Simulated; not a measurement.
# Li4Si2Ba2, r2SCAN: a self-consistent calculation at fixed positions

Program: an electronic-structure code (development build), plane waves with its own PAW datasets. The cell is disordered. It was generated, and needn't be a real material.

## Input

Lengths are in Å, energies in eV and positions fractional. Keys for the starting density, mixing and convergence are left out.

```yaml
crystal:
  lattice:
    - [5.408369, -0.333317, -0.181128]
    - [0.666399, 5.537596, -0.019182]
    - [-0.179354, 0.916614, 6.659274]
  atoms:
    - { symbol: Li, position: [0.181005, 0.271977, 0.37495] }
    - { symbol: Li, position: [0.676967, 0.896345, 0.400737] }
    - { symbol: Li, position: [0.855371, 0.390794, 0.925407] }
    - { symbol: Li, position: [0.907126, 0.005233, 0.733151] }
    - { symbol: Si, position: [0.742784, 0.434518, 0.425054] }
    - { symbol: Si, position: [0.656649, 0.794555, 0.000822] }
    - { symbol: Ba, position: [0.325008, 0.582268, 0.706445] }
    - { symbol: Ba, position: [0.164618, 0.812775, 0.17199] }
kpoints:
  mp_grid: { grid: [4, 3, 3], shift: [0.0, 0.5, 0.5] }
magnetization:
  spin_polarized: false
scf:
  occupations: { method: fermi_dirac, width: 0.0631 }
  lower_state_search: "off"
hamiltonian:
  pseudopotentials: { kind: paw }
  xc: r2scan
basis:
  ecutwfc: 500
```

## Result

- Free energy: -14026.0329 eV per cell, -1753.2541 eV per atom (its zero depends on the PAW datasets)
- Energy extrapolated to zero smearing: -14026.0081 eV per cell
- Valence electrons: 40
- k-points at the start of the run: 19
- Spin: not polarised

Electrons near each atom are the smooth valence density's integral over a sphere (radii in Å: Li 1.40, Si 1.40, Ba 1.40). The spheres may overlap, only waves up to 11 Å⁻¹ are summed, and the values aren't ionic charges.

| Atom | Electrons |
|---|---|
| Li 1 | 2.63 |
| Li 2 | 2.65 |
| Li 3 | 2.58 |
| Li 4 | 2.65 |
| Si 5 | 2.98 |
| Si 6 | 3.22 |
| Ba 7 | 7.45 |
| Ba 8 | 7.50 |

Long-wave Fourier components of the smooth valence density, as the integral over the cell of the density times exp(-iG·r), in electrons:

| h k l | d, Å | Re | Im |
|---|---|---|---|
| 0 0 1 | 6.649 | 0.08 | -0.46 |
| 0 1 0 | 5.519 | -3.01 | 8.90 |
| 1 0 0 | 5.397 | 2.12 | -3.36 |
| 0 1 1 | 4.555 | 3.72 | -0.97 |
| 1 0 -1 | 4.356 | 2.59 | 2.85 |
| 1 0 1 | 4.042 | 1.22 | -2.06 |
| 1 1 0 | 3.996 | 6.21 | 0.45 |
| 0 1 -1 | 3.993 | 0.32 | 8.23 |
| 1 -1 0 | 3.734 | -0.68 | 4.56 |
| 1 1 1 | 3.487 | -0.75 | 1.57 |
| 1 -1 -1 | 3.475 | 3.81 | -4.87 |
| 1 1 -1 | 3.366 | 3.77 | -5.09 |
| 0 0 2 | 3.325 | -3.46 | 0.57 |
| 1 -1 1 | 3.074 | -8.43 | -1.76 |

This state isn't known to be the ground state.
